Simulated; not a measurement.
# Cs2Se6Tb2Co2, PBE: a self-consistent calculation at fixed positions

Program: an electronic-structure code (development build), plane waves with its own PAW datasets. The cell is a known structure type with other elements put in, then strained and with its atoms displaced. It was generated, and needn't be a real material.

## Input

Lengths are in Å, energies in eV and positions fractional. Keys for the starting density, mixing and convergence are left out.

```yaml
crystal:
  lattice:
    - [4.112514, 0.031938, 0.025163]
    - [1.995537, -7.998984, -0.243678]
    - [-0.066454, -0.355968, -10.930126]
  atoms:
    - { symbol: Cs, position: [0.741036, 0.511412, 0.737723] }
    - { symbol: Cs, position: [0.278858, 0.488812, 0.251444] }
    - { symbol: Se, position: [0.068244, 0.883628, 0.762623] }
    - { symbol: Se, position: [0.961362, 0.103453, 0.250227] }
    - { symbol: Tb, position: [0.032877, 0.999786, 0.002725] }
    - { symbol: Tb, position: [0.003797, 0.994337, 0.51153] }
    - { symbol: Se, position: [0.395303, 0.244044, 0.942898] }
    - { symbol: Se, position: [0.598541, 0.763167, 0.446916] }
    - { symbol: Se, position: [0.638474, 0.758891, 0.067542] }
    - { symbol: Se, position: [0.379507, 0.229622, 0.557576] }
    - { symbol: Co, position: [0.480555, 0.091474, 0.752055] }
    - { symbol: Co, position: [0.538874, 0.906503, 0.24552] }
kpoints:
  mp_grid: { grid: [5, 3, 2], shift: [0.0, 0.0, 0.0] }
magnetization:
  spin_polarized: false
scf:
  occupations: { method: fermi_dirac }
  lower_state_search: "off"
hamiltonian:
  pseudopotentials: { kind: paw }
  xc: pbe
basis:
  ecutwfc: 420
```

## Result

- Free energy: -74298.1975 eV per cell, -6191.5165 eV per atom (its zero depends on the PAW datasets)
- Energy extrapolated to zero smearing: -74297.3070 eV per cell
- Valence electrons: 186
- k-points at the start of the run: 16
- Spin: not polarised

Electrons near each atom are the smooth valence density's integral over a sphere (radii in Å: Cs 1.40, Se 1.40, Tb 1.40, Co 1.39). The spheres may overlap, only waves up to 11 Å⁻¹ are summed, and the values aren't ionic charges.

| Atom | Electrons |
|---|---|
| Cs 1 | 6.71 |
| Cs 2 | 6.69 |
| Se 3 | 15.00 |
| Se 4 | 14.98 |
| Tb 5 | 16.83 |
| Tb 6 | 16.83 |
| Se 7 | 15.01 |
| Se 8 | 15.04 |
| Se 9 | 15.05 |
| Se 10 | 15.08 |
| Co 11 | 16.37 |
| Co 12 | 16.43 |

Long-wave Fourier components of the smooth valence density, as its integral over the cell times exp(-iG·r), in electrons:

| h k l | d, Å | Re | Im |
|---|---|---|---|
| 0 0 1 | 10.913 | 0.74 | 0.41 |
| 0 1 0 | 8.002 | 74.7 | 1.82 |
| 0 1 1 | 6.660 | 19.3 | 0.11 |
| 0 1 -1 | 6.264 | -18.4 | -0.67 |
| 0 0 2 | 5.456 | 2.36 | -3.79 |
| 0 1 2 | 4.649 | -0.53 | -2.46 |
| 0 1 -2 | 4.379 | -3.53 | 0.35 |
| 0 2 0 | 4.001 | 2.70 | 0.89 |
| 1 0 0 | 3.997 | -15.4 | -3.09 |
| 1 1 0 | 3.969 | -10.7 | -2.07 |
| 0 2 1 | 3.837 | 4.96 | 1.31 |
| 1 0 -1 | 3.786 | -14.8 | -0.55 |
| 1 1 1 | 3.735 | -22.7 | 3.07 |
| 1 1 -1 | 3.724 | 23.2 | -0.36 |

This state isn't known to be the ground state.
